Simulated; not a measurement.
# BePt, PBE: a self-consistent calculation at fixed positions

Program: an electronic-structure code (development build), plane waves with its own PAW datasets. The cell is a known structure type with other elements put in, at an estimated volume. It was generated, and needn't be a real material.

## Input

Lengths are in Å, energies in eV and positions fractional. Keys for the starting density, mixing and convergence are left out.

```yaml
crystal:
  lattice:
    - [0.0, 2.335949, 2.335949]
    - [2.335949, 0.0, 2.335949]
    - [2.335949, 2.335949, 0.0]
  atoms:
    - { symbol: Be, position: [0.0, 0.0, 0.0] }
    - { symbol: Pt, position: [0.5, 0.5, 0.5] }
kpoints:
  mp_grid: { grid: [7, 7, 7], shift: [0.0, 0.0, 0.0] }
magnetization:
  spin_polarized: false
scf:
  occupations: { method: gaussian, width: 0.0547 }
  lower_state_search: "off"
hamiltonian:
  pseudopotentials: { kind: paw }
  xc: pbe
basis:
  ecutwfc: 420
```

## Result

- Free energy: -12616.2728 eV per cell, -6308.1364 eV per atom (its zero depends on the PAW datasets)
- Energy extrapolated to zero smearing: -12616.2728 eV per cell
- Valence electrons: 20
- k-points at the start of the run: 20
- Spin: not polarised

Electrons near each atom are the smooth valence density's integral over a sphere (radii in Å: Be 1.31, Pt 1.40). The spheres may overlap, only waves up to 11 Å⁻¹ are summed, and the values aren't ionic charges.

| Atom | Electrons |
|---|---|
| Be 1 | 2.43 |
| Pt 2 | 17.07 |

Long-wave Fourier components of the smooth valence density, as its integral over the cell times exp(-iG·r), in electrons:

| h k l | d, Å | Re | Im |
|---|---|---|---|
| 0 0 1 | 2.697 | -9.34 | 0.00 |
| 0 1 0 | 2.697 | -9.34 | 0.00 |
| 1 0 0 | 2.697 | -9.34 | 0.00 |
| 1 1 1 | 2.697 | -9.34 | 0.00 |
| 0 1 1 | 2.336 | 8.29 | 0.00 |
| 1 0 1 | 2.336 | 8.29 | 0.00 |
| 1 1 0 | 2.336 | 8.29 | 0.00 |
| 0 1 -1 | 1.652 | 4.27 | 0.00 |
| 1 0 -1 | 1.652 | 4.27 | 0.00 |
| 1 1 2 | 1.652 | 4.27 | 0.00 |
| 1 2 1 | 1.652 | 4.27 | 0.00 |
| 1 -1 0 | 1.652 | 4.27 | 0.00 |
| 2 1 1 | 1.652 | 4.27 | 0.00 |
| 0 1 2 | 1.409 | -2.82 | 0.00 |

This state isn't known to be the ground state.
